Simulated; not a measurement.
# Na2S4Sb2, PBE: a self-consistent calculation at fixed positions

Program: an electronic-structure code (development build), plane waves with its own PAW datasets. The cell is strained, with displaced atoms. It was generated, and needn't be a real material. It carries a charge of -2 e.

## Input

Lengths are in Å, energies in eV and positions fractional. Keys for the starting density, mixing and convergence are left out.

```yaml
crystal:
  lattice:
    - [5.66252, 0.011029, -0.023134]
    - [0.004106, 5.864825, 0.064262]
    - [-2.670604, -2.687337, 5.668821]
  atoms:
    - { symbol: Na, position: [0.363595, 0.629565, 0.753139] }
    - { symbol: Na, position: [0.629561, 0.367732, 0.2605] }
    - { symbol: S, position: [0.29586, 0.12466, 0.736416] }
    - { symbol: S, position: [0.698554, 0.871617, 0.259395] }
    - { symbol: Sb, position: [0.109592, 0.891149, 0.241747] }
    - { symbol: Sb, position: [0.903845, 0.111493, 0.756394] }
    - { symbol: S, position: [0.139348, 0.309126, 0.243841] }
    - { symbol: S, position: [0.859509, 0.700234, 0.763292] }
kpoints:
  mp_grid: { grid: [4, 4, 3], shift: [0.0, 0.0, 0.0] }
magnetization:
  spin_polarized: false
scf:
  occupations: { method: cold, width: 0.0292 }
  lower_state_search: "off"
hamiltonian:
  pseudopotentials: { kind: paw }
  xc: pbe
total_charge: -2
basis:
  ecutwfc: 420
```

## Result

- Free energy: -19539.8248 eV per cell, -2442.4781 eV per atom (its zero depends on the PAW datasets)
- Energy extrapolated to zero smearing: -19539.8246 eV per cell
- Valence electrons: 74
- k-points at the start of the run: 26
- Spin: not polarised

Electrons near each atom are the smooth valence density's integral over a sphere (radii in Å: Na 1.40, S 1.32, Sb 1.40). The spheres may overlap, only waves up to 11 Å⁻¹ are summed, and the values aren't ionic charges.

| Atom | Electrons |
|---|---|
| Na 1 | 8.31 |
| Na 2 | 8.31 |
| S 3 | 5.53 |
| S 4 | 5.47 |
| Sb 5 | 13.27 |
| Sb 6 | 13.34 |
| S 7 | 5.44 |
| S 8 | 5.45 |

Long-wave Fourier components of the smooth valence density, as the integral over the cell of the density times exp(-iG·r), in electrons:

| h k l | d, Å | Re | Im |
|---|---|---|---|
| 0 0 1 | 5.687 | 0.66 | -0.04 |
| 0 1 0 | 5.327 | 11.6 | -0.06 |
| 1 0 0 | 5.118 | 11.9 | -1.06 |
| 0 1 -1 | 5.094 | -1.51 | 0.77 |
| 1 0 -1 | 5.019 | 3.04 | -1.32 |
| 1 1 -1 | 4.073 | -0.98 | -0.09 |
| 1 -1 0 | 4.068 | 11.3 | -0.01 |
| 1 1 0 | 3.402 | 21.4 | -0.58 |
| 1 -1 -1 | 3.341 | 21.7 | -0.22 |
| 1 -1 1 | 3.277 | -21.2 | 1.08 |
| 0 1 1 | 3.265 | 1.14 | 0.70 |
| 1 1 -2 | 3.227 | -20.8 | -0.29 |
| 1 0 1 | 3.186 | 1.19 | 0.43 |
| 1 0 -2 | 3.115 | -4.69 | 1.57 |

This state isn't known to be the ground state.
